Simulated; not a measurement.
# MoCl, HSE06: a self-consistent calculation at fixed positions

Program: an electronic-structure code (development build), plane waves with its own PAW datasets. The cell is a known structure type with other elements put in, at an estimated volume. It was generated, and needn't be a real material.

## Input

Lengths are in Å, energies in eV and positions fractional. Keys for the starting density, mixing and convergence are left out.

```yaml
crystal:
  lattice:
    - [4.17586, 0.0, 0.0]
    - [0.0, 4.17586, 0.0]
    - [0.0, 0.0, 4.17586]
  atoms:
    - { symbol: Mo, position: [0.0, 0.0, 0.0], spin: 2.0 }
    - { symbol: Cl, position: [0.5, 0.5, 0.5] }
kpoints:
  mp_grid: { grid: [3, 3, 3], shift: [0, 0, 0] }
magnetization:
  spin_polarized: true
scf:
  occupations: { method: fermi_dirac }
hamiltonian:
  pseudopotentials: { kind: paw }
  xc: hse06
basis:
  ecutwfc: 420
```

## Result

The hybrid ran on the mesh above. Its free energy and density were then corrected to a 4×4×4 mesh, by adding the change that a PBE run showed between the two meshes.

- Free energy: -6035.3698 eV per cell, -3017.6849 eV per atom (its zero depends on the PAW datasets)
- Valence electrons: 21
- k-points at the start of the run: 4
- Spin: collinear
- Total spin moment of the cell: about 5.0 μB

Electrons near each atom are the smooth valence density's integral over a sphere (radii in Å: Mo 1.40, Cl 1.28). The spheres may overlap, only waves up to 11 Å⁻¹ are summed, and the values aren't ionic charges. The spin moments are the program's own, from other spheres that don't overlap.

| Atom | Electrons | Spin moment, μB |
|---|---|---|
| Mo 1 | 12.13 | 4.50 |
| Cl 2 | 6.11 | 0.04 |

Long-wave Fourier components of the smooth valence density, as its integral over the cell times exp(-iG·r), in electrons:

| h k l | d, Å | Re | Im |
|---|---|---|---|
| 0 0 1 | 4.176 | 4.93 | 0.00 |
| 0 1 0 | 4.176 | 4.93 | 0.00 |
| 1 0 0 | 4.176 | 4.93 | 0.00 |
| 0 1 1 | 2.953 | 11.1 | 0.00 |
| 0 1 -1 | 2.953 | 11.1 | 0.00 |
| 1 0 1 | 2.953 | 11.1 | 0.00 |
| 1 0 -1 | 2.953 | 11.1 | 0.00 |
| 1 1 0 | 2.953 | 11.1 | 0.00 |
| 1 -1 0 | 2.953 | 11.1 | 0.00 |
| 1 1 1 | 2.411 | 3.88 | 0.00 |
| 1 1 -1 | 2.411 | 3.88 | 0.00 |
| 1 -1 1 | 2.411 | 3.88 | 0.00 |
| 1 -1 -1 | 2.411 | 3.88 | 0.00 |
| 0 0 2 | 2.088 | 6.49 | 0.00 |

This state isn't known to be the ground state.
